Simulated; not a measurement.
# Zn7F16, PBE: a self-consistent calculation at fixed positions

Program: an electronic-structure code (development build), plane waves with its own PAW datasets. The cell is a crystal's, with a point defect. It was generated, and needn't be a real material.

## Input

Lengths are in Å, energies in eV and positions fractional. Keys for the starting density, mixing and convergence are left out.

```yaml
crystal:
  lattice:
    - [4.6655683, 4.6655683, 0.0]
    - [-4.6655683, 4.6655683, 0.0]
    - [0.0, 0.0, 6.15855016]
  atoms:
    - { symbol: Zn, position: [0.0, 0.0, 0.5] }
    - { symbol: Zn, position: [0.5, 0.5, 0.0] }
    - { symbol: Zn, position: [0.5, 0.5, 0.5] }
    - { symbol: Zn, position: [0.5, 0.0, 0.25] }
    - { symbol: Zn, position: [0.5, 0.0, 0.75] }
    - { symbol: Zn, position: [0.0, 0.5, 0.25] }
    - { symbol: Zn, position: [0.0, 0.5, 0.75] }
    - { symbol: F, position: [0.304, 0.0, 0.0], spin: 0.3333 }
    - { symbol: F, position: [0.304, 0.0, 0.5] }
    - { symbol: F, position: [0.804, 0.5, 0.0] }
    - { symbol: F, position: [0.804, 0.5, 0.5] }
    - { symbol: F, position: [0.696, 0.0, 0.0], spin: 0.3333 }
    - { symbol: F, position: [0.696, 0.0, 0.5] }
    - { symbol: F, position: [0.196, 0.5, 0.0] }
    - { symbol: F, position: [0.196, 0.5, 0.5] }
    - { symbol: F, position: [0.5, 0.696, 0.25] }
    - { symbol: F, position: [0.5, 0.696, 0.75] }
    - { symbol: F, position: [0.0, 0.196, 0.25], spin: 0.3333 }
    - { symbol: F, position: [0.0, 0.196, 0.75], spin: 0.3333 }
    - { symbol: F, position: [0.5, 0.304, 0.25] }
    - { symbol: F, position: [0.5, 0.304, 0.75] }
    - { symbol: F, position: [0.0, 0.804, 0.25], spin: 0.3333 }
    - { symbol: F, position: [0.0, 0.804, 0.75], spin: 0.3333 }
kpoints:
  mp_grid: { grid: [3, 3, 3], shift: [0.0, 0.0, 0.5] }
magnetization:
  spin_polarized: true
scf:
  occupations: { method: fermi_dirac, width: 0.014 }
hamiltonian:
  pseudopotentials: { kind: paw }
  xc: pbe
basis:
  ecutwfc: 420
```

## Result

- Free energy: -36169.3371 eV per cell, -1572.5799 eV per atom (its zero depends on the PAW datasets)
- Energy extrapolated to zero smearing: -36169.3318 eV per cell
- Valence electrons: 196
- k-points at the start of the run: 8
- Spin: collinear
- Total spin moment of the cell: about 2.0 μB

Electrons near each atom are the smooth valence density's integral over a sphere (radii in Å: Zn 1.40, F 0.96). The spheres may overlap, only waves up to 11 Å⁻¹ are summed, and the values aren't ionic charges. The spin moments are the program's own, from other spheres that don't overlap.

| Atom | Electrons | Spin moment, μB |
|---|---|---|
| Zn 1 | 11.60 | 0.14 |
| Zn 2 | 11.68 | 0.03 |
| Zn 3 | 11.71 | 0.02 |
| Zn 4 | 11.67 | 0.08 |
| Zn 5 | 11.67 | 0.08 |
| Zn 6 | 11.66 | 0.10 |
| Zn 7 | 11.66 | 0.10 |
| F 8 | 6.61 | 0.22 |
| F 9 | 6.73 | 0.05 |
| F 10 | 6.73 | 0.04 |
| F 11 | 6.74 | 0.04 |
| F 12 | 6.61 | 0.22 |
| F 13 | 6.73 | 0.05 |
| F 14 | 6.73 | 0.04 |
| F 15 | 6.74 | 0.04 |
| F 16 | 6.74 | 0.01 |
| F 17 | 6.74 | 0.01 |
| F 18 | 6.63 | 0.18 |
| F 19 | 6.63 | 0.18 |
| F 20 | 6.74 | 0.01 |
| F 21 | 6.74 | 0.01 |
| F 22 | 6.63 | 0.18 |
| F 23 | 6.63 | 0.18 |

Long-wave Fourier components of the smooth valence density, as its integral over the cell times exp(-iG·r), in electrons:

| h k l | d, Å | Re | Im |
|---|---|---|---|
| 0 1 0 | 6.598 | -10.7 | 0.00 |
| 1 0 0 | 6.598 | -10.7 | 0.00 |
| 0 0 1 | 6.159 | -10.5 | 0.00 |
| 1 1 0 | 4.666 | -9.81 | 0.00 |
| 1 -1 0 | 4.666 | -9.81 | 0.00 |
| 0 1 1 | 4.502 | -9.66 | 0.00 |
| 0 1 -1 | 4.502 | -9.66 | 0.00 |
| 1 0 1 | 4.502 | -9.73 | 0.00 |
| 1 0 -1 | 4.502 | -9.73 | 0.00 |
| 1 1 1 | 3.719 | -9.08 | 0.00 |
| 1 1 -1 | 3.719 | -9.08 | 0.00 |
| 1 -1 1 | 3.719 | -9.08 | 0.00 |
| 1 -1 -1 | 3.719 | -9.08 | 0.00 |
| 0 2 0 | 3.299 | 70.8 | 0.00 |

This state isn't known to be the ground state.
